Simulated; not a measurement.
# BiAuHo, PBE: a self-consistent calculation at fixed positions

Program: an electronic-structure code (development build), plane waves with its own PAW datasets. The cell is disordered. It was generated, and needn't be a real material.

## Input

Lengths are in Å, energies in eV and positions fractional. Keys for the starting density, mixing and convergence are left out.

```yaml
crystal:
  lattice:
    - [5.42151, -0.20133, 0.381644]
    - [0.371224, 3.884875, -0.364086]
    - [-0.74689, -0.241839, 3.996431]
  atoms:
    - { symbol: Bi, position: [0.673248, 0.930593, 0.891266] }
    - { symbol: Au, position: [0.498686, 0.512389, 0.297657] }
    - { symbol: Ho, position: [0.101495, 0.084682, 0.493206] }
kpoints:
  mp_grid: { grid: [4, 5, 5], shift: [0.5, 0.5, 0.0] }
magnetization:
  spin_polarized: false
scf:
  occupations: { method: fermi_dirac }
  lower_state_search: "off"
hamiltonian:
  pseudopotentials: { kind: paw }
  xc: pbe
basis:
  ecutwfc: 420
```

## Result

- Free energy: -36863.7779 eV per cell, -12287.9260 eV per atom (its zero depends on the PAW datasets)
- Energy extrapolated to zero smearing: -36863.4174 eV per cell
- Valence electrons: 55
- k-points at the start of the run: 50
- Spin: not polarised

Electrons near each atom are the smooth valence density's integral over a sphere (radii in Å: Bi 1.40, Au 1.40, Ho 1.40). The spheres may overlap, only waves up to 11 Å⁻¹ are summed, and the values aren't ionic charges.

| Atom | Electrons |
|---|---|
| Bi 1 | 12.96 |
| Au 2 | 17.91 |
| Ho 3 | 18.90 |

Long-wave Fourier components of the smooth valence density, as its integral over the cell times exp(-iG·r), in electrons:

| h k l | d, Å | Re | Im |
|---|---|---|---|
| 1 0 0 | 5.402 | -7.50 | -0.13 |
| 0 0 1 | 3.993 | -12.2 | -7.98 |
| 0 1 0 | 3.862 | 8.50 | -2.64 |
| 1 0 -1 | 3.385 | -5.59 | 5.64 |
| 1 1 0 | 3.192 | 11.2 | -8.67 |
| 1 -1 0 | 3.094 | 25.4 | 7.76 |
| 1 0 1 | 3.061 | -15.4 | 22.3 |
| 0 1 -1 | 3.034 | -1.18 | -6.07 |
| 1 1 -1 | 2.773 | -8.69 | 29.6 |
| 2 0 0 | 2.701 | 10.3 | -17.4 |
| 0 1 1 | 2.575 | -4.25 | 21.0 |
| 1 -1 1 | 2.534 | -18.4 | -4.08 |
| 1 -1 -1 | 2.366 | -11.2 | 14.7 |
| 2 0 -1 | 2.355 | -11.1 | 17.8 |

This state isn't known to be the ground state.
